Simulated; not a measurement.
# FeSnAg2S4, PBE: a self-consistent calculation at fixed positions

Program: an electronic-structure code (development build), plane waves with its own PAW datasets. The cell matches entry 1008963 of the Crystallography Open Database, at 1.032 times its volume per atom.

## Input

Lengths are in Å, energies in eV and positions fractional. Keys for the starting density, mixing and convergence are left out.

```yaml
crystal:
  lattice:
    - [0.0, 5.800928, 0.0]
    - [5.800928, 0.0, 0.0]
    - [2.900464, 2.900464, -5.538168]
  atoms:
    - { symbol: Fe, position: [0.0, 0.0, 0.0] }
    - { symbol: Sn, position: [0.5, 0.5, 0.0] }
    - { symbol: Ag, position: [0.25, 0.75, 0.5] }
    - { symbol: Ag, position: [0.75, 0.25, 0.5] }
    - { symbol: S, position: [0.377, 0.377, 0.736] }
    - { symbol: S, position: [0.623, 0.113, 0.264] }
    - { symbol: S, position: [0.887, 0.887, 0.736] }
    - { symbol: S, position: [0.113, 0.623, 0.264] }
kpoints:
  mp_grid: { grid: [4, 4, 3], shift: [0.5, 0.5, 0.0] }
magnetization:
  spin_polarized: false
scf:
  occupations: { method: fermi_dirac, width: 0.0256 }
  lower_state_search: "off"
hamiltonian:
  pseudopotentials: { kind: paw }
  xc: pbe
basis:
  ecutwfc: 420
```

## Result

- Free energy: -29293.5962 eV per cell, -3661.6995 eV per atom (its zero depends on the PAW datasets)
- Energy extrapolated to zero smearing: -29293.5867 eV per cell
- Valence electrons: 92
- k-points at the start of the run: 16
- Spin: not polarised

Electrons near each atom are the smooth valence density's integral over a sphere (radii in Å: Fe 1.40, Sn 1.40, Ag 1.40, S 1.32). The spheres may overlap, only waves up to 11 Å⁻¹ are summed, and the values aren't ionic charges.

| Atom | Electrons |
|---|---|
| Fe 1 | 15.19 |
| Sn 2 | 12.17 |
| Ag 3 | 18.22 |
| Ag 4 | 18.22 |
| S 5 | 5.35 |
| S 6 | 5.35 |
| S 7 | 5.35 |
| S 8 | 5.35 |

Long-wave Fourier components of the smooth valence density, as its integral over the cell times exp(-iG·r), in electrons:

| h k l | d, Å | Re | Im |
|---|---|---|---|
| 0 0 1 | 5.538 | -9.17 | 0.00 |
| 0 1 0 | 5.139 | 3.26 | 0.00 |
| 0 1 1 | 5.139 | 3.26 | 0.00 |
| 1 0 0 | 5.139 | 3.26 | 0.00 |
| 1 0 1 | 5.139 | 3.26 | 0.00 |
| 1 1 1 | 4.102 | -7.04 | 0.00 |
| 1 -1 0 | 4.102 | -7.04 | 0.00 |
| 1 1 0 | 3.296 | 47.5 | 12.1 |
| 1 1 2 | 3.296 | 47.5 | -12.1 |
| 1 -1 1 | 3.296 | 47.5 | 12.1 |
| 1 -1 -1 | 3.296 | 47.5 | -12.1 |
| 0 1 2 | 3.115 | 3.03 | 0.00 |
| 0 1 -1 | 3.115 | 3.03 | 0.00 |
| 1 0 2 | 3.115 | 3.03 | 0.00 |

This state isn't known to be the ground state.
